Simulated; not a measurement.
# FeAlF4, r2SCAN: a self-consistent calculation at fixed positions

Program: an electronic-structure code (development build), plane waves with its own PAW datasets. The cell is a crystal's, with a point defect. It was generated, and needn't be a real material.

## Input

Lengths are in Å, energies in eV and positions fractional. Keys for the starting density, mixing and convergence are left out.

```yaml
crystal:
  lattice:
    - [-0.096463, -0.026261, 3.516059]
    - [3.531474, -3.092445, 1.680203]
    - [3.716553, 3.198573, -1.881647]
  atoms:
    - { symbol: Fe, position: [0.982718, 0.007873, 0.01197], spin: 4.0 }
    - { symbol: Al, position: [0.015105, 0.494032, 0.500118] }
    - { symbol: F, position: [0.980718, 0.744118, 0.740472] }
    - { symbol: F, position: [0.012268, 0.264132, 0.246798] }
    - { symbol: F, position: [0.51167, 0.501669, 0.498921] }
    - { symbol: F, position: [0.70808, 0.790026, 0.207342] }
kpoints:
  mp_grid: { grid: [6, 4, 4], shift: [0.0, 0.5, 0.0] }
magnetization:
  spin_polarized: true
  magnetic_field: -6.53
scf:
  occupations: { method: gaussian, width: 0.0395 }
hamiltonian:
  pseudopotentials: { kind: paw }
  xc: r2scan
total_charge: 1
basis:
  ecutwfc: 500
```

## Result

- Free energy: -8275.5245 eV per cell, -1379.2541 eV per atom (its zero depends on the PAW datasets)
- Energy extrapolated to zero smearing: -8275.5245 eV per cell
- Valence electrons: 46
- k-points at the start of the run: 48
- Spin: collinear
- Total spin moment of the cell: about -4.0 μB

Electrons near each atom are the smooth valence density's integral over a sphere (radii in Å: Fe 1.40, Al 1.40, F 0.96). The spheres may overlap, only waves up to 11 Å⁻¹ are summed, and the values aren't ionic charges. The spin moments are the program's own, from other spheres that don't overlap.

| Atom | Electrons | Spin moment, μB |
|---|---|---|
| Fe 1 | 15.37 | -3.21 |
| Al 2 | 4.28 | 0.00 |
| F 3 | 6.77 | -0.04 |
| F 4 | 6.83 | -0.07 |
| F 5 | 6.84 | 0.00 |
| F 6 | 6.76 | -0.07 |

Long-wave Fourier components of the smooth valence density, as its integral over the cell times exp(-iG·r), in electrons:

| h k l | d, Å | Re | Im |
|---|---|---|---|
| 0 0 1 | 4.803 | 7.17 | -7.39 |
| 0 1 0 | 4.671 | 6.50 | 5.78 |
| 0 1 1 | 3.619 | 12.7 | -1.61 |
| 1 0 -1 | 3.230 | 12.0 | 1.73 |
| 0 1 -1 | 3.131 | 23.8 | 2.24 |
| 1 1 0 | 3.094 | 9.29 | 0.20 |
| 1 1 -1 | 3.081 | 15.7 | -4.03 |
| 1 0 0 | 3.045 | 15.6 | 7.37 |
| 1 0 -2 | 2.421 | -5.97 | -1.18 |
| 0 0 2 | 2.402 | 1.00 | -4.52 |
| 1 -1 -1 | 2.370 | -5.76 | 7.21 |
| 0 2 0 | 2.336 | 1.07 | 1.60 |
| 1 1 1 | 2.292 | -5.29 | 4.36 |
| 1 2 0 | 2.277 | -4.91 | -3.74 |

This state isn't known to be the ground state.
